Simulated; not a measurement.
# Rh2Pb4, a composed functional: a self-consistent calculation at fixed positions

Program: an electronic-structure code (development build), plane waves with its own PAW datasets. The cell is a known structure type with other elements put in, at an estimated volume. It was generated, and needn't be a real material.

## Input

Lengths are in Å, energies in eV and positions fractional. Keys for the starting density, mixing and convergence are left out.

```yaml
crystal:
  lattice:
    - [-3.3940964, 3.3940964, 2.88930836]
    - [3.3940964, -3.3940964, 2.88930836]
    - [3.3940964, 3.3940964, -2.88930836]
  atoms:
    - { symbol: Rh, position: [0.25, 0.25, 0.0], spin: 1.0 }
    - { symbol: Rh, position: [0.75, 0.75, 0.0], spin: 1.0 }
    - { symbol: Pb, position: [0.6636, 0.1636, 0.8272], spin: 0.0 }
    - { symbol: Pb, position: [0.1636, 0.3364, 0.5], spin: 0.0 }
    - { symbol: Pb, position: [0.3364, 0.8364, 0.1728], spin: 0.0 }
    - { symbol: Pb, position: [0.8364, 0.6636, 0.5], spin: 0.0 }
kpoints:
  mp_grid: { grid: [2, 2, 2], shift: [0, 0, 0] }
magnetization:
  spin_polarized: true
scf:
  occupations: { method: fermi_dirac }
hamiltonian:
  pseudopotentials: { kind: paw }
  xc:
    exchange: pbe
    correlation: pbe
    exx: { coeff: 0.293, omega: 0.33 }
basis:
  ecutwfc: 420
```

## Result

The hybrid ran on the mesh above. Its free energy and density were then corrected to a 4×4×4 mesh, by adding the change that a PBE run showed between the two meshes.

- Free energy: -60454.1088 eV per cell, -10075.6848 eV per atom (its zero depends on the PAW datasets)
- Valence electrons: 90
- k-points at the start of the run: 4
- Spin: collinear, with every site's spin moment under 0.01 μB

Electrons near each atom are the smooth valence density's integral over a sphere (radii in Å: Rh 1.40, Pb 1.40). The spheres may overlap, only waves up to 11 Å⁻¹ are summed, and the values aren't ionic charges.

| Atom | Electrons |
|---|---|
| Rh 1 | 16.27 |
| Rh 2 | 16.27 |
| Pb 3 | 12.03 |
| Pb 4 | 12.03 |
| Pb 5 | 12.03 |
| Pb 6 | 12.03 |

Long-wave Fourier components of the smooth valence density, as its integral over the cell times exp(-iG·r), in electrons:

| h k l | d, Å | Re | Im |
|---|---|---|---|
| 0 0 1 | 4.800 | 16.9 | 0.00 |
| 1 -1 0 | 4.800 | 16.9 | 0.00 |
| 1 -1 1 | 3.394 | 8.02 | 0.00 |
| 1 -1 -1 | 3.394 | 8.02 | 0.00 |
| 1 1 -1 | 2.889 | 7.87 | 0.00 |
| 0 1 1 | 2.688 | 20.0 | 0.00 |
| 0 1 -2 | 2.688 | -20.0 | 0.00 |
| 1 0 1 | 2.688 | -20.0 | 0.00 |
| 1 0 -2 | 2.688 | 20.0 | 0.00 |
| 1 -2 0 | 2.688 | -20.0 | 0.00 |
| 1 -2 1 | 2.688 | 20.0 | 0.00 |
| 2 -1 0 | 2.688 | 20.0 | 0.00 |
| 2 -1 -1 | 2.688 | -20.0 | 0.00 |
| 0 2 -1 | 2.475 | -24.2 | 0.00 |

This state isn't known to be the ground state.
